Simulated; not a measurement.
# Au2La6, a composed functional: a self-consistent calculation at fixed positions

Program: an electronic-structure code (development build), plane waves with its own PAW datasets. The cell is a known structure type with other elements put in, at an estimated volume. It was generated, and needn't be a real material.

## Input

Lengths are in Å, energies in eV and positions fractional. Keys for the starting density, mixing and convergence are left out.

```yaml
crystal:
  lattice:
    - [6.553796, 0.0, 0.0]
    - [0.0, 6.553796, 0.0]
    - [0.0, 0.0, 6.553796]
  atoms:
    - { symbol: Au, position: [0.0, 0.0, 0.0] }
    - { symbol: Au, position: [0.5, 0.5, 0.5] }
    - { symbol: La, position: [0.25, 0.0, 0.5] }
    - { symbol: La, position: [0.5, 0.75, 0.0] }
    - { symbol: La, position: [0.75, 0.0, 0.5] }
    - { symbol: La, position: [0.5, 0.25, 0.0] }
    - { symbol: La, position: [0.0, 0.5, 0.75] }
    - { symbol: La, position: [0.0, 0.5, 0.25] }
kpoints:
  mp_grid: { grid: [2, 2, 2], shift: [0, 0, 0] }
magnetization:
  spin_polarized: false
scf:
  occupations: { method: fermi_dirac }
hamiltonian:
  pseudopotentials: { kind: paw }
  xc: { preset: r2scan0, exx: 0.392 }
basis:
  ecutwfc: 500
```

## Result

The hybrid ran on the mesh above. Its free energy and density were then corrected to a 3×3×3 mesh, by adding the change that an r2SCAN run showed between the two meshes.

- Free energy: -63905.1689 eV per cell, -7988.1461 eV per atom (its zero depends on the PAW datasets)
- Valence electrons: 104
- k-points at the start of the run: 4
- Spin: not polarised

Electrons near each atom are the smooth valence density's integral over a sphere (radii in Å: Au 1.40, La 1.40). The spheres may overlap, only waves up to 11 Å⁻¹ are summed, and the values aren't ionic charges.

| Atom | Electrons |
|---|---|
| Au 1 | 17.74 |
| Au 2 | 17.74 |
| La 3 | 8.14 |
| La 4 | 8.14 |
| La 5 | 8.14 |
| La 6 | 8.14 |
| La 7 | 8.14 |
| La 8 | 8.14 |

Long-wave Fourier components of the smooth valence density, as its integral over the cell times exp(-iG·r), in electrons:

| h k l | d, Å | Re | Im |
|---|---|---|---|
| 0 1 1 | 4.634 | 17.3 | 0.00 |
| 0 1 -1 | 4.634 | 17.3 | 0.00 |
| 1 0 1 | 4.634 | 17.3 | 0.00 |
| 1 0 -1 | 4.634 | 17.3 | 0.00 |
| 1 1 0 | 4.634 | 17.3 | 0.00 |
| 1 -1 0 | 4.634 | 17.3 | 0.00 |
| 0 0 2 | 3.277 | 34.9 | 0.00 |
| 0 2 0 | 3.277 | 34.9 | 0.00 |
| 2 0 0 | 3.277 | 34.9 | 0.00 |
| 0 1 2 | 2.931 | 14.6 | 0.00 |
| 0 1 -2 | 2.931 | 14.6 | 0.00 |
| 0 2 1 | 2.931 | -14.6 | 0.00 |
| 0 2 -1 | 2.931 | -14.6 | 0.00 |
| 1 0 2 | 2.931 | -14.6 | 0.00 |

This state isn't known to be the ground state.
